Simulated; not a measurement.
# ClBi2F4Tm, PBE +U: a self-consistent calculation at fixed positions

Program: an electronic-structure code (development build), plane waves with its own PAW datasets. The cell is a known structure type with other elements put in, at an estimated volume. It was generated, and needn't be a real material.

## Input

Lengths are in Å, energies in eV and positions fractional. Keys for the starting density, mixing and convergence are left out.

```yaml
crystal:
  lattice:
    - [3.97560447, 0.0, 0.0]
    - [0.0, 3.97560447, 0.0]
    - [0.0, 0.0, 9.19744814]
  atoms:
    - { symbol: Cl, position: [0.0, 0.0, 0.5] }
    - { symbol: Bi, position: [0.5, 0.5, 0.7197] }
    - { symbol: Bi, position: [0.5, 0.5, 0.2803] }
    - { symbol: F, position: [0.5, 0.0, 0.849] }
    - { symbol: F, position: [0.0, 0.5, 0.849] }
    - { symbol: F, position: [0.5, 0.0, 0.151] }
    - { symbol: F, position: [0.0, 0.5, 0.151] }
    - { symbol: Tm, position: [0.0, 0.0, 0.0] }
kpoints:
  mp_grid: { grid: [5, 5, 2], shift: [0.5, 0.5, 0.5] }
magnetization:
  spin_polarized: true
scf:
  occupations: { method: fermi_dirac }
hamiltonian:
  pseudopotentials: { kind: paw }
  xc: pbe
  hubbard:
    projectors: all-electron-ortho-atomic
    sites: [{ species: Tm, l: f, u_eff: 2.06 }]
basis:
  ecutwfc: 420
```

## Result

- Free energy: -42020.1422 eV per cell, -5252.5178 eV per atom (its zero depends on the PAW datasets)
- Energy extrapolated to zero smearing: -42020.0364 eV per cell
- Valence electrons: 88
- k-points at the start of the run: 6
- Spin: collinear
- Total spin moment of the cell: about 1.1 μB

Electrons near each atom are the smooth valence density's integral over a sphere (radii in Å: Cl 1.28, Bi 1.40, F 0.96, Tm 1.40). The spheres may overlap, only waves up to 11 Å⁻¹ are summed, and the values aren't ionic charges. The spin moments are the program's own, from other spheres that don't overlap.

| Atom | Electrons | Spin moment, μB |
|---|---|---|
| Cl 1 | 6.10 | 0.00 |
| Bi 2 | 12.66 | 0.00 |
| Bi 3 | 12.66 | 0.00 |
| F 4 | 6.73 | 0.00 |
| F 5 | 6.73 | 0.00 |
| F 6 | 6.73 | 0.00 |
| F 7 | 6.73 | 0.00 |
| Tm 8 | 20.90 | 1.10 |

Eigenvalues of the Hubbard occupation matrices (spin up; spin down):

- Tm 8 4f: 1.00 1.00 1.00 1.00 1.00 1.00 1.00; 0.01 0.96 0.96 0.97 1.00 1.00 1.00

Long-wave Fourier components of the smooth valence density, as its integral over the cell times exp(-iG·r), in electrons:

| h k l | d, Å | Re | Im |
|---|---|---|---|
| 0 0 1 | 9.197 | 25.8 | 0.00 |
| 0 0 2 | 4.599 | -3.86 | 0.00 |
| 0 1 0 | 3.976 | 2.81 | 0.00 |
| 1 0 0 | 3.976 | 2.81 | 0.00 |
| 0 1 1 | 3.649 | 16.6 | 0.00 |
| 0 1 -1 | 3.649 | 16.6 | 0.00 |
| 1 0 1 | 3.649 | 16.6 | 0.00 |
| 1 0 -1 | 3.649 | 16.6 | 0.00 |
| 0 0 3 | 3.066 | 0.04 | 0.00 |
| 0 1 2 | 3.007 | 34.0 | 0.00 |
| 0 1 -2 | 3.007 | 34.0 | 0.00 |
| 1 0 2 | 3.007 | 34.0 | 0.00 |
| 1 0 -2 | 3.007 | 34.0 | 0.00 |
| 1 1 0 | 2.811 | 12.1 | 0.00 |

This state isn't known to be the ground state. An open f shell has many self-consistent states, and a run often ends in a higher one.
